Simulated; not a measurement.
# Ca4OSbP, PBE0: a self-consistent calculation at fixed positions

Program: an electronic-structure code (development build), plane waves with its own PAW datasets. The cell is a crystal's, with a point defect. It was generated, and needn't be a real material.

## Input

Lengths are in Å, energies in eV and positions fractional. Keys for the starting density, mixing and convergence are left out.

```yaml
crystal:
  lattice:
    - [0.075846, 4.46783, -0.029467]
    - [4.539611, 0.075846, -0.080426]
    - [2.448238, 2.323319, -8.232103]
  atoms:
    - { symbol: Ca, position: [0.544603, 0.98394, 0.982865] }
    - { symbol: Ca, position: [0.004873, 0.53131, 0.997523] }
    - { symbol: Ca, position: [0.293996, 0.318777, 0.33106] }
    - { symbol: Ca, position: [0.638867, 0.634651, 0.667316] }
    - { symbol: O, position: [0.490614, 0.493163, 0.995551] }
    - { symbol: Sb, position: [0.173, 0.138044, 0.735751] }
    - { symbol: P, position: [0.844081, 0.827805, 0.284277] }
kpoints:
  mp_grid: { grid: [3, 3, 1], shift: [0, 0, 0] }
magnetization:
  spin_polarized: false
scf:
  occupations: { method: fermi_dirac }
hamiltonian:
  pseudopotentials: { kind: paw }
  xc: pbe0
basis:
  ecutwfc: 420
```

## Result

The hybrid ran on the mesh above. Its free energy and density were then corrected to a 4×4×3 mesh, by adding the change that a PBE run showed between the two meshes.

- Free energy: -15091.6703 eV per cell, -2155.9529 eV per atom (its zero depends on the PAW datasets)
- Valence electrons: 66
- k-points at the start of the run: 5
- Spin: not polarised

Electrons near each atom are the smooth valence density's integral over a sphere (radii in Å: Ca 1.40, O 0.95, Sb 1.40, P 1.39). The spheres may overlap, only waves up to 11 Å⁻¹ are summed, and the values aren't ionic charges.

| Atom | Electrons |
|---|---|
| Ca 1 | 8.65 |
| Ca 2 | 8.68 |
| Ca 3 | 8.29 |
| Ca 4 | 8.40 |
| O 5 | 5.73 |
| Sb 6 | 13.40 |
| P 7 | 4.34 |

Long-wave Fourier components of the smooth valence density, as its integral over the cell times exp(-iG·r), in electrons:

| h k l | d, Å | Re | Im |
|---|---|---|---|
| 0 0 1 | 8.173 | 12.8 | 10.6 |
| 0 1 1 | 4.410 | -1.22 | 7.53 |
| 0 1 0 | 4.332 | -4.02 | -5.08 |
| 1 0 1 | 4.321 | -0.77 | 2.84 |
| 1 0 0 | 4.295 | -4.44 | -7.39 |
| 0 0 2 | 4.087 | -1.92 | 1.28 |
| 0 1 2 | 3.547 | -2.74 | 9.45 |
| 1 0 2 | 3.474 | -1.11 | 9.23 |
| 1 0 -1 | 3.434 | -3.87 | 1.50 |
| 0 1 -1 | 3.428 | -3.08 | -2.16 |
| 1 1 1 | 3.237 | 15.2 | 4.32 |
| 1 -1 0 | 3.130 | 16.0 | -0.22 |
| 1 1 2 | 3.044 | -9.98 | 6.63 |
| 1 1 0 | 2.975 | -15.5 | -5.79 |

This state isn't known to be the ground state.
